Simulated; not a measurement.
# AsFe3, r2SCANh: a self-consistent calculation at fixed positions

Program: an electronic-structure code (development build), plane waves with its own PAW datasets. The cell is a known structure type with other elements put in, at an estimated volume. It was generated, and needn't be a real material.

## Input

Lengths are in Å, energies in eV and positions fractional. Keys for the starting density, mixing and convergence are left out.

```yaml
crystal:
  lattice:
    - [0.0, 2.93403814, 2.93403814]
    - [2.93403814, 0.0, 2.93403814]
    - [2.93403814, 2.93403814, 0.0]
  atoms:
    - { symbol: As, position: [0.0, 0.0, 0.0] }
    - { symbol: Fe, position: [0.5, 0.5, 0.5] }
    - { symbol: Fe, position: [0.25, 0.25, 0.25] }
    - { symbol: Fe, position: [0.75, 0.75, 0.75] }
kpoints:
  mp_grid: { grid: [3, 3, 3], shift: [0, 0, 0] }
magnetization:
  spin_polarized: false
scf:
  occupations: { method: fermi_dirac }
hamiltonian:
  pseudopotentials: { kind: paw }
  xc: r2scanh
basis:
  ecutwfc: 500
```

## Result

The hybrid ran on the mesh above. Its free energy and density were then corrected to a 5×5×5 mesh, by adding the change that an r2SCAN run showed between the two meshes.

- Free energy: -18313.9514 eV per cell, -4578.4878 eV per atom (its zero depends on the PAW datasets)
- Valence electrons: 63
- k-points at the start of the run: 4
- Spin: not polarised

Electrons near each atom are the smooth valence density's integral over a sphere (radii in Å: As 1.40, Fe 1.40). The spheres may overlap, only waves up to 11 Å⁻¹ are summed, and the values aren't ionic charges.

| Atom | Electrons |
|---|---|
| As 1 | 14.34 |
| Fe 2 | 15.83 |
| Fe 3 | 15.94 |
| Fe 4 | 15.94 |

Long-wave Fourier components of the smooth valence density, as its integral over the cell times exp(-iG·r), in electrons:

| h k l | d, Å | Re | Im |
|---|---|---|---|
| 0 1 0 | 3.388 | -1.46 | 0.00 |
| 1 0 0 | 3.388 | -1.46 | 0.00 |
| 1 1 1 | 3.388 | -1.46 | 0.00 |
| 0 0 1 | 3.388 | -1.46 | 0.00 |
| 0 1 1 | 2.934 | -1.47 | 0.00 |
| 1 0 1 | 2.934 | -1.47 | 0.00 |
| 1 1 0 | 2.934 | -1.47 | 0.00 |
| 0 1 -1 | 2.075 | 33.4 | 0.00 |
| 1 0 -1 | 2.075 | 33.4 | 0.00 |
| 1 1 2 | 2.075 | 33.4 | 0.00 |
| 1 2 1 | 2.075 | 33.4 | 0.00 |
| 1 -1 0 | 2.075 | 33.4 | 0.00 |
| 2 1 1 | 2.075 | 33.4 | 0.00 |
| 2 2 1 | 1.769 | -1.15 | 0.00 |

This state isn't known to be the ground state.
